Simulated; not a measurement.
# Ba2Mn4O8, PBE +U: a self-consistent calculation at fixed positions

Program: an electronic-structure code (development build), plane waves with its own PAW datasets. The cell is a known structure type with other elements put in, at an estimated volume. It was generated, and needn't be a real material.

## Input

Lengths are in Å, energies in eV and positions fractional. Keys for the starting density, mixing and convergence are left out.

```yaml
crystal:
  lattice:
    - [5.16043455, 0.0, 0.0]
    - [-2.58021728, 4.46907154, 0.0]
    - [0.0, 0.0, 8.67931819]
  atoms:
    - { symbol: Ba, position: [0.0, 0.0, 0.25], spin: 0.0 }
    - { symbol: Ba, position: [0.0, 0.0, 0.75], spin: 0.0 }
    - { symbol: Mn, position: [0.3333, 0.6667, 0.05], spin: 4.5 }
    - { symbol: Mn, position: [0.6666, 0.3333, 0.55], spin: -4.5 }
    - { symbol: Mn, position: [0.3333, 0.6667, 0.45], spin: 4.5 }
    - { symbol: Mn, position: [0.6667, 0.3334, 0.95], spin: -4.5 }
    - { symbol: O, position: [0.3333, 0.6667, 0.25], spin: 0.0 }
    - { symbol: O, position: [0.6666, 0.3333, 0.75], spin: 0.0 }
    - { symbol: O, position: [0.6667, 0.0, 0.0], spin: 0.0 }
    - { symbol: O, position: [0.6667, 0.6667, 0.5], spin: 0.0 }
    - { symbol: O, position: [0.0, 0.6667, 0.0], spin: 0.0 }
    - { symbol: O, position: [0.3333, 0.0, 0.5], spin: 0.0 }
    - { symbol: O, position: [0.3333, 0.3333, 0.0], spin: 0.0 }
    - { symbol: O, position: [0.0, 0.3333, 0.5], spin: 0.0 }
kpoints:
  mp_grid: { grid: [4, 4, 2], shift: [0.0, 0.0, 0.0] }
magnetization:
  spin_polarized: true
scf:
  occupations: { method: fermi_dirac, width: 0.115 }
hamiltonian:
  pseudopotentials: { kind: paw }
  xc: pbe
  hubbard:
    projectors: all-electron-ortho-atomic
    sites: [{ species: Mn, l: d, u_eff: 4.4 }]
basis:
  ecutwfc: 420
```

## Result

- Free energy: -32028.4544 eV per cell, -2287.7467 eV per atom (its zero depends on the PAW datasets)
- Energy extrapolated to zero smearing: -32028.3870 eV per cell
- Valence electrons: 128
- k-points at the start of the run: 20
- Spin: collinear
- Total spin moment of the cell: about -16.0 μB

Electrons near each atom are the smooth valence density's integral over a sphere (radii in Å: Ba 1.40, Mn 1.40, O 0.95). The spheres may overlap, only waves up to 11 Å⁻¹ are summed, and the values aren't ionic charges. The spin moments are the program's own, from other spheres that don't overlap.

| Atom | Electrons | Spin moment, μB |
|---|---|---|
| Ba 1 | 7.38 | -0.02 |
| Ba 2 | 7.38 | -0.02 |
| Mn 3 | 16.42 | -3.09 |
| Mn 4 | 16.42 | -3.09 |
| Mn 5 | 16.42 | -3.09 |
| Mn 6 | 16.42 | -3.09 |
| O 7 | 5.87 | 0.00 |
| O 8 | 5.87 | 0.00 |
| O 9 | 5.83 | 0.01 |
| O 10 | 5.83 | 0.01 |
| O 11 | 5.83 | 0.01 |
| O 12 | 5.83 | 0.01 |
| O 13 | 5.83 | 0.01 |
| O 14 | 5.83 | 0.01 |

Long-wave Fourier components of the smooth valence density, as its integral over the cell times exp(-iG·r), in electrons:

| h k l | d, Å | Re | Im |
|---|---|---|---|
| 0 1 0 | 4.469 | -18.1 | 0.00 |
| 1 -1 0 | 4.469 | -18.1 | -0.01 |
| 1 0 0 | 4.469 | -18.1 | -0.01 |
| 0 0 2 | 4.340 | 49.5 | 0.00 |
| 0 1 1 | 3.973 | 21.7 | 0.00 |
| 0 1 -1 | 3.973 | -21.7 | 0.01 |
| 1 -1 1 | 3.973 | 21.7 | 0.01 |
| 1 -1 -1 | 3.973 | -21.7 | -0.01 |
| 1 0 1 | 3.973 | -21.7 | 0.00 |
| 1 0 -1 | 3.973 | 21.7 | 0.01 |
| 0 1 2 | 3.113 | -19.7 | 0.00 |
| 0 1 -2 | 3.113 | -19.6 | 0.01 |
| 1 -1 2 | 3.113 | -19.7 | 0.00 |
| 1 -1 -2 | 3.113 | -19.7 | 0.00 |

This state isn't known to be the ground state.
